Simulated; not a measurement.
# Y3Ga2Mg3, r2SCAN: a self-consistent calculation at fixed positions

Program: an electronic-structure code (development build), plane waves with its own PAW datasets. The cell is a crystal's, with a point defect. It was generated, and needn't be a real material.

## Input

Lengths are in Å, energies in eV and positions fractional. Keys for the starting density, mixing and convergence are left out.

```yaml
crystal:
  lattice:
    - [3.621832, 6.427556, -0.119807]
    - [-3.32909, 6.258541, 0.184601]
    - [-0.185123, 0.02275, 4.330536]
  atoms:
    - { symbol: "Y", position: [0.58032, 0.448641, 0.490047] }
    - { symbol: "Y", position: [0.415946, 0.02429, 0.50001] }
    - { symbol: "Y", position: [0.003558, 0.584797, 0.470384] }
    - { symbol: Ga, position: [0.339967, 0.33759, 0.053986] }
    - { symbol: Ga, position: [0.002308, 0.017305, 0.469718] }
    - { symbol: Mg, position: [0.220661, 0.772642, 0.923081] }
    - { symbol: Mg, position: [0.75523, 0.9834, 0.994148] }
    - { symbol: Mg, position: [0.02497, 0.253804, 0.011146] }
kpoints:
  mp_grid: { grid: [3, 3, 4], shift: [0.0, 0.5, 0.0] }
magnetization:
  spin_polarized: false
scf:
  occupations: { method: fermi_dirac }
  lower_state_search: "off"
hamiltonian:
  pseudopotentials: { kind: paw }
  xc: r2scan
basis:
  ecutwfc: 500
```

## Result

- Free energy: -24940.2024 eV per cell, -3117.5253 eV per atom (its zero depends on the PAW datasets)
- Energy extrapolated to zero smearing: -24940.1099 eV per cell
- Valence electrons: 89
- k-points at the start of the run: 19
- Spin: not polarised

Electrons near each atom are the smooth valence density's integral over a sphere (radii in Å: Y 1.40, Ga 1.40, Mg 1.40). The spheres may overlap, only waves up to 11 Å⁻¹ are summed, and the values aren't ionic charges.

| Atom | Electrons |
|---|---|
| Y 1 | 8.76 |
| Y 2 | 8.90 |
| Y 3 | 8.85 |
| Ga 4 | 12.31 |
| Ga 5 | 12.20 |
| Mg 6 | 9.12 |
| Mg 7 | 9.01 |
| Mg 8 | 9.08 |

Long-wave Fourier components of the smooth valence density, as its integral over the cell times exp(-iG·r), in electrons:

| h k l | d, Å | Re | Im |
|---|---|---|---|
| 1 1 0 | 6.337 | 6.09 | 9.56 |
| 1 0 0 | 6.204 | 9.72 | -11.8 |
| 0 1 0 | 5.958 | 8.25 | -10.1 |
| 0 0 1 | 4.318 | 1.61 | -3.94 |
| 2 1 0 | 3.686 | 5.33 | -5.04 |
| 1 0 -1 | 3.669 | -1.60 | -7.00 |
| 0 1 1 | 3.639 | -8.12 | -5.21 |
| 1 1 1 | 3.591 | -1.75 | 14.0 |
| 1 1 -1 | 3.546 | -6.54 | 6.28 |
| 1 2 0 | 3.532 | 2.40 | 5.64 |
| 1 -1 0 | 3.463 | 8.79 | 2.04 |
| 1 0 1 | 3.432 | -0.81 | -8.24 |
| 0 1 -1 | 3.369 | 5.16 | -8.82 |
| 2 2 0 | 3.169 | 8.15 | -10.7 |

This state isn't known to be the ground state.
